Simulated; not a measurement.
# CoI2, r2SCANh: a self-consistent calculation at fixed positions

Program: an electronic-structure code (development build), plane waves with its own PAW datasets. The cell is strained, with displaced atoms. It was generated, and needn't be a real material.

## Input

Lengths are in Å, energies in eV and positions fractional. Keys for the starting density, mixing and convergence are left out.

```yaml
crystal:
  lattice:
    - [1.932971, 3.512708, 0.049552]
    - [-1.95396, 3.524826, -0.010913]
    - [0.101539, 0.037463, 6.605964]
  atoms:
    - { symbol: Co, position: [0.012597, 0.984197, 0.027757], spin: 3.0 }
    - { symbol: I, position: [0.386306, 0.289096, 0.249634] }
    - { symbol: I, position: [0.742063, 0.64809, 0.764853] }
kpoints:
  mp_grid: { grid: [5, 5, 3], shift: [0, 0, 0] }
magnetization:
  spin_polarized: true
scf:
  occupations: { method: fermi_dirac }
hamiltonian:
  pseudopotentials: { kind: paw }
  xc: r2scanh
basis:
  ecutwfc: 500
```

## Result

- Free energy: -20187.6834 eV per cell, -6729.2278 eV per atom (its zero depends on the PAW datasets)
- Energy extrapolated to zero smearing: -20187.6834 eV per cell
- Valence electrons: 51
- k-points at the start of the run: 38
- Spin: collinear
- Total spin moment of the cell: about 3.0 μB

Electrons near each atom are the smooth valence density's integral over a sphere (radii in Å: Co 1.39, I 1.40). The spheres may overlap, only waves up to 11 Å⁻¹ are summed, and the values aren't ionic charges. The spin moments are the program's own, from other spheres that don't overlap.

| Atom | Electrons | Spin moment, μB |
|---|---|---|
| Co 1 | 16.00 | 2.57 |
| I 2 | 15.18 | 0.11 |
| I 3 | 15.12 | 0.13 |

Long-wave Fourier components of the smooth valence density, as the integral over the cell of the density times exp(-iG·r), in electrons:

| h k l | d, Å | Re | Im |
|---|---|---|---|
| 0 0 1 | 6.603 | 16.9 | -2.73 |
| 1 1 0 | 3.518 | -0.69 | 3.21 |
| 0 1 0 | 3.411 | 3.69 | -0.58 |
| 1 0 0 | 3.392 | 4.09 | 2.81 |
| 0 0 2 | 3.302 | -9.43 | -2.49 |
| 1 1 1 | 3.120 | 27.7 | -5.84 |
| 1 1 -1 | 3.091 | -4.27 | 5.17 |
| 1 0 1 | 3.058 | -4.88 | 5.10 |
| 0 1 -1 | 3.058 | 29.7 | 7.75 |
| 0 1 1 | 3.004 | -6.09 | -3.79 |
| 1 0 -1 | 2.978 | 28.8 | -4.95 |
| 1 1 2 | 2.421 | 21.3 | -6.89 |
| 1 0 2 | 2.405 | 15.0 | -7.22 |
| 0 1 -2 | 2.398 | 17.9 | 7.15 |

This state isn't known to be the ground state.
